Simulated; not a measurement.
# MnCl2, r2SCAN with spin-orbit coupling: a self-consistent calculation at fixed positions

Program: an electronic-structure code (development build), plane waves with its own PAW datasets. The cell is a known structure type with other elements put in, then strained and with its atoms displaced. It was generated, and needn't be a real material.

## Input

Lengths are in Å, energies in eV and positions fractional. Keys for the starting density, mixing and convergence are left out.

```yaml
crystal:
  lattice:
    - [3.716149, 0.129718, -0.042704]
    - [-1.745735, 3.195383, 0.024887]
    - [-1.885183, 1.028058, 5.534965]
  atoms:
    - { symbol: Mn, position: [0.963647, 0.065532, 0.964821], spin: 4.5, spin_axis: [-0.31754, 0.17316, 0.9323] }
    - { symbol: Cl, position: [0.319094, 0.780005, 0.766631] }
    - { symbol: Cl, position: [0.734522, 0.239631, 0.265478] }
kpoints:
  mp_grid: { grid: [6, 6, 3], shift: [0.5, 0.5, 0.0] }
magnetization:
  noncollinear: true
  spin_orbit: true
scf:
  occupations: { method: fermi_dirac }
hamiltonian:
  pseudopotentials: { kind: paw_fr }
  xc: r2scan
basis:
  ecutwfc: 500
```

## Result

- Free energy: -6073.5338 eV per cell, -2024.5113 eV per atom (its zero depends on the PAW datasets)
- Energy extrapolated to zero smearing: -6073.5338 eV per cell
- Valence electrons: 29
- k-points at the start of the run: 108
- Spin: spinor wavefunctions
- Total spin moment of the cell: about (-1.6, 0.9, 4.7) μB

Electrons near each atom are the smooth valence density's integral over a sphere (radii in Å: Mn 1.40, Cl 1.28). The spheres may overlap, only waves up to 11 Å⁻¹ are summed, and the values aren't ionic charges. The spin moments are the program's own, under a smooth weight round each atom that overlaps its neighbours', so an atom can show some of a neighbour's spin and they needn't add up to the total.

| Atom | Electrons | Spin moment (x, y, z), μB |
|---|---|---|
| Mn 1 | 13.95 | -1.35, 0.73, 3.95 |
| Cl 2 | 6.36 | -0.07, 0.04, 0.20 |
| Cl 3 | 6.22 | -0.04, 0.02, 0.11 |

Long-wave Fourier components of the smooth valence density, as the integral over the cell of the density times exp(-iG·r), in electrons:

| h k l | d, Å | Re | Im |
|---|---|---|---|
| 0 0 1 | 5.511 | 12.7 | 2.73 |
| 1 0 0 | 3.246 | 8.37 | 2.79 |
| 0 1 0 | 3.191 | 10.7 | -4.31 |
| 1 0 -1 | 3.104 | 3.32 | 0.59 |
| 1 -1 -1 | 3.088 | 10.5 | 4.26 |
| 0 1 1 | 3.032 | 3.17 | -0.81 |
| 1 -1 0 | 2.907 | 1.50 | 6.81 |
| 0 0 2 | 2.756 | 2.86 | 5.47 |
| 1 0 1 | 2.566 | 13.4 | 2.70 |
| 0 1 -1 | 2.553 | 12.8 | -5.35 |
| 1 -1 -2 | 2.522 | 14.2 | 2.29 |
| 1 0 -2 | 2.367 | 9.68 | -1.81 |
| 0 1 2 | 2.323 | 7.99 | 0.43 |
| 1 -1 1 | 2.249 | 4.83 | 6.59 |

This state isn't known to be the ground state.
